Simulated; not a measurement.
# Ir2Si2La, PBE: a self-consistent calculation at fixed positions

Program: an electronic-structure code (development build), plane waves with its own PAW datasets. The cell is a known structure type with other elements put in, at an estimated volume. It was generated, and needn't be a real material.

## Input

Lengths are in Å, energies in eV and positions fractional. Keys for the starting density, mixing and convergence are left out.

```yaml
crystal:
  lattice:
    - [0.0, 4.11856692, 0.0]
    - [4.11856692, 0.0, 0.0]
    - [2.05928346, 2.05928346, -5.35624262]
  atoms:
    - { symbol: Ir, position: [0.75, 0.25, 0.5], spin: 1, spin_axis: [0.0, 1.0, 0.0] }
    - { symbol: Ir, position: [0.25, 0.75, 0.5], spin: 1, spin_axis: [0.0, 1.0, 0.0] }
    - { symbol: Si, position: [0.381, 0.381, 0.238] }
    - { symbol: Si, position: [0.619, 0.619, 0.762] }
    - { symbol: La, position: [0.0, 0.0, 0.0] }
kpoints:
  mp_grid: { grid: [5, 5, 4], shift: [0.0, 0.0, 0.5] }
magnetization:
  noncollinear: true
  spin_orbit: false
scf:
  occupations: { method: fermi_dirac, width: 0.0196 }
hamiltonian:
  pseudopotentials: { kind: paw }
  xc: pbe
basis:
  ecutwfc: 420
```

## Result

The moments were held by a constraint that the input above leaves out: spin_locking {"lock_directions": true}.

- Free energy: -31397.2570 eV per cell, -6279.4514 eV per atom (its zero depends on the PAW datasets)
- Energy extrapolated to zero smearing: -31397.2549 eV per cell
- Valence electrons: 53
- k-points at the start of the run: 30
- Spin: spinor wavefunctions, with every site's spin moment under 0.01 μB

Electrons near each atom are the smooth valence density's integral over a sphere (radii in Å: Ir 1.40, Si 1.40, La 1.40). The spheres may overlap, only waves up to 11 Å⁻¹ are summed, and the values aren't ionic charges.

| Atom | Electrons |
|---|---|
| Ir 1 | 16.07 |
| Ir 2 | 16.07 |
| Si 3 | 3.74 |
| Si 4 | 3.74 |
| La 5 | 8.26 |

Long-wave Fourier components of the smooth valence density, as its integral over the cell times exp(-iG·r), in electrons:

| h k l | d, Å | Re | Im |
|---|---|---|---|
| 0 0 1 | 5.356 | -20.4 | 0.00 |
| 0 1 0 | 3.844 | 3.03 | 0.00 |
| 0 1 1 | 3.844 | 3.03 | 0.00 |
| 1 0 0 | 3.844 | 3.03 | 0.00 |
| 1 0 1 | 3.844 | 3.03 | 0.00 |
| 1 1 1 | 2.912 | -13.6 | 0.00 |
| 1 -1 0 | 2.912 | -13.6 | 0.00 |
| 0 1 2 | 2.698 | 4.19 | 0.00 |
| 0 1 -1 | 2.698 | 4.18 | 0.00 |
| 1 0 2 | 2.698 | 4.19 | 0.00 |
| 1 0 -1 | 2.698 | 4.18 | 0.00 |
| 0 0 2 | 2.678 | 19.2 | 0.00 |
| 1 1 0 | 2.558 | 19.5 | 0.00 |
| 1 1 2 | 2.558 | 19.5 | 0.00 |
